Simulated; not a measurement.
# Si2Ni2Tm, a composed functional: a self-consistent calculation at fixed positions

Program: an electronic-structure code (development build), plane waves with its own PAW datasets. The cell is a known structure type with other elements put in, at an estimated volume. It was generated, and needn't be a real material.

## Input

Lengths are in Å, energies in eV and positions fractional. Keys for the starting density, mixing and convergence are left out.

```yaml
crystal:
  lattice:
    - [0.0, 3.873326, 0.0]
    - [3.873326, 0.0, 0.0]
    - [1.936663, 1.936663, -4.708993]
  atoms:
    - { symbol: Si, position: [0.375, 0.375, 0.25] }
    - { symbol: Si, position: [0.625, 0.625, 0.75] }
    - { symbol: Ni, position: [0.75, 0.25, 0.5] }
    - { symbol: Ni, position: [0.25, 0.75, 0.5] }
    - { symbol: Tm, position: [0.0, 0.0, 0.0] }
kpoints:
  mp_grid: { grid: [5, 5, 4], shift: [0.5, 0.5, 0.5] }
magnetization:
  spin_polarized: false
scf:
  occupations: { method: fermi_dirac, width: 0.0158 }
  lower_state_search: standard
hamiltonian:
  pseudopotentials: { kind: paw }
  xc: { exchange: r2scan, correlation: pbesol }
basis:
  ecutwfc: 500
```

## Result

- Free energy: -25918.9104 eV per cell, -5183.7821 eV per atom (its zero depends on the PAW datasets)
- Energy extrapolated to zero smearing: -25918.9031 eV per cell
- Valence electrons: 67
- k-points at the start of the run: 30
- Spin: not polarised

Electrons near each atom are the smooth valence density's integral over a sphere (radii in Å: Si 1.40, Ni 1.38, Tm 1.40). The spheres may overlap, only waves up to 11 Å⁻¹ are summed, and the values aren't ionic charges.

| Atom | Electrons |
|---|---|
| Si 1 | 3.92 |
| Si 2 | 3.92 |
| Ni 3 | 18.21 |
| Ni 4 | 18.21 |
| Tm 5 | 21.01 |

Long-wave Fourier components of the smooth valence density, as its integral over the cell times exp(-iG·r), in electrons:

| h k l | d, Å | Re | Im |
|---|---|---|---|
| 0 0 1 | 4.709 | -12.7 | 0.00 |
| 0 1 0 | 3.582 | 14.9 | 0.00 |
| 0 1 1 | 3.582 | 14.9 | 0.00 |
| 1 0 0 | 3.582 | 14.9 | 0.00 |
| 1 0 1 | 3.582 | 14.9 | 0.00 |
| 1 1 1 | 2.739 | -9.57 | 0.00 |
| 1 -1 0 | 2.739 | -9.57 | 0.00 |
| 0 1 2 | 2.439 | 14.4 | 0.00 |
| 0 1 -1 | 2.439 | 14.4 | 0.00 |
| 1 0 2 | 2.439 | 14.4 | 0.00 |
| 1 0 -1 | 2.439 | 14.4 | 0.00 |
| 1 1 0 | 2.368 | 37.3 | 0.00 |
| 1 1 2 | 2.368 | 37.3 | 0.00 |
| 1 -1 1 | 2.368 | 37.3 | 0.00 |

This state isn't known to be the ground state.
